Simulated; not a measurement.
# I6Sb2, PBE: a self-consistent calculation at fixed positions

Program: an electronic-structure code (development build), plane waves with its own PAW datasets. The cell is a known structure type with other elements put in, at an estimated volume. It was generated, and needn't be a real material.

## Input

Lengths are in Å, energies in eV and positions fractional. Keys for the starting density, mixing and convergence are left out.

```yaml
crystal:
  lattice:
    - [3.537528, 6.121586, 0.0]
    - [3.537528, -6.121586, 0.0]
    - [2.303317, 0.0, -6.985032]
  atoms:
    - { symbol: I, position: [0.42689, 0.06951, 0.2248] }
    - { symbol: I, position: [0.93049, 0.57311, 0.7752] }
    - { symbol: I, position: [0.57311, 0.93049, 0.7752] }
    - { symbol: I, position: [0.06951, 0.42689, 0.2248] }
    - { symbol: I, position: [0.2147, 0.2147, 0.7737] }
    - { symbol: I, position: [0.7853, 0.7853, 0.2263] }
    - { symbol: Sb, position: [0.1662, 0.8338, 0.0] }
    - { symbol: Sb, position: [0.8338, 0.1662, 0.0] }
kpoints:
  mp_grid: { grid: [3, 3, 3], shift: [0.5, 0.5, 0.0] }
magnetization:
  spin_polarized: false
scf:
  occupations: { method: fermi_dirac, width: 0.1178 }
  lower_state_search: "off"
hamiltonian:
  pseudopotentials: { kind: paw }
  xc: pbe
basis:
  ecutwfc: 420
```

## Result

- Free energy: -58046.0566 eV per cell, -7255.7571 eV per atom (its zero depends on the PAW datasets)
- Energy extrapolated to zero smearing: -58046.0565 eV per cell
- Valence electrons: 132
- k-points at the start of the run: 10
- Spin: not polarised

Electrons near each atom are the smooth valence density's integral over a sphere (radii in Å: I 1.40, Sb 1.40). The spheres may overlap, only waves up to 11 Å⁻¹ are summed, and the values aren't ionic charges.

| Atom | Electrons |
|---|---|
| I 1 | 15.19 |
| I 2 | 15.19 |
| I 3 | 15.19 |
| I 4 | 15.19 |
| I 5 | 15.19 |
| I 6 | 15.19 |
| Sb 7 | 13.23 |
| Sb 8 | 13.23 |

Long-wave Fourier components of the smooth valence density, as its integral over the cell times exp(-iG·r), in electrons:

| h k l | d, Å | Re | Im |
|---|---|---|---|
| 0 0 1 | 6.985 | 40.5 | 0.00 |
| 1 -1 0 | 6.122 | -19.9 | 0.00 |
| 0 1 0 | 5.890 | 19.3 | 0.00 |
| 1 0 0 | 5.890 | 19.3 | 0.00 |
| 1 0 1 | 5.272 | 16.2 | 0.00 |
| 0 1 1 | 5.272 | 16.2 | 0.00 |
| 1 -1 1 | 4.604 | -12.6 | 0.00 |
| 1 -1 -1 | 4.604 | -12.6 | 0.00 |
| 0 1 -1 | 3.995 | 8.82 | 0.00 |
| 1 0 -1 | 3.995 | 8.82 | 0.00 |
| 0 0 2 | 3.493 | -45.2 | 0.00 |
| 1 -2 0 | 3.488 | -15.1 | 0.00 |
| 2 -1 0 | 3.488 | -15.1 | 0.00 |
| 1 1 1 | 3.484 | 18.0 | 0.00 |

This state isn't known to be the ground state.
